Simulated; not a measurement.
# Ni3V, PBE: a self-consistent calculation at fixed positions

Program: an electronic-structure code (development build), plane waves with its own PAW datasets. The cell is a crystal's, with a point defect. It was generated, and needn't be a real material.

## Input

Lengths are in Å, energies in eV and positions fractional. Keys for the starting density, mixing and convergence are left out.

```yaml
crystal:
  lattice:
    - [-0.060357, 3.572764, -0.03203]
    - [3.604881, -0.060357, 0.082987]
    - [1.687626, 1.78887, -3.525936]
  atoms:
    - { symbol: Ni, position: [0.500603, 0.519349, 0.950992] }
    - { symbol: Ni, position: [0.979236, 0.961538, 0.044316] }
    - { symbol: V, position: [0.72849, 0.205004, 0.488824] }
    - { symbol: Ni, position: [0.126885, 0.706904, 0.560984] }
kpoints:
  mp_grid: { grid: [6, 6, 5], shift: [0.0, 0.0, 0.5] }
magnetization:
  spin_polarized: false
scf:
  occupations: { method: gaussian, width: 0.2759 }
  lower_state_search: "off"
hamiltonian:
  pseudopotentials: { kind: paw }
  xc: pbe
basis:
  ecutwfc: 420
```

## Result

- Free energy: -20431.4093 eV per cell, -5107.8523 eV per atom (its zero depends on the PAW datasets)
- Energy extrapolated to zero smearing: -20431.3473 eV per cell
- Valence electrons: 67
- k-points at the start of the run: 92
- Spin: not polarised

Electrons near each atom are the smooth valence density's integral over a sphere (radii in Å: Ni 1.38, V 1.40). The spheres may overlap, only waves up to 11 Å⁻¹ are summed, and the values aren't ionic charges.

| Atom | Electrons |
|---|---|
| Ni 1 | 18.25 |
| Ni 2 | 18.08 |
| V 3 | 12.56 |
| Ni 4 | 18.27 |

Long-wave Fourier components of the smooth valence density, as the integral over the cell of the density times exp(-iG·r), in electrons:

| h k l | d, Å | Re | Im |
|---|---|---|---|
| 0 0 1 | 3.548 | 5.16 | 5.23 |
| 0 1 0 | 3.273 | -1.61 | 10.3 |
| 1 0 1 | 3.212 | -3.12 | -1.86 |
| 1 0 0 | 3.168 | 8.50 | 0.46 |
| 0 1 1 | 3.152 | -4.32 | -8.89 |
| 1 -1 0 | 2.578 | 6.67 | -4.88 |
| 1 1 1 | 2.494 | 8.33 | -7.53 |
| 1 -1 1 | 2.132 | 37.1 | 1.22 |
| 1 1 0 | 2.060 | 31.2 | 14.1 |
| 1 -1 -1 | 2.042 | 33.2 | 6.73 |
| 1 1 2 | 2.022 | 34.6 | 8.94 |
| 0 1 -1 | 2.020 | 4.76 | 6.87 |
| 1 0 2 | 1.988 | -0.46 | -15.2 |
| 1 0 -1 | 1.957 | -9.38 | 5.86 |

This state isn't known to be the ground state. Spin polarisation was switched off, and a magnetic state may lie much lower.
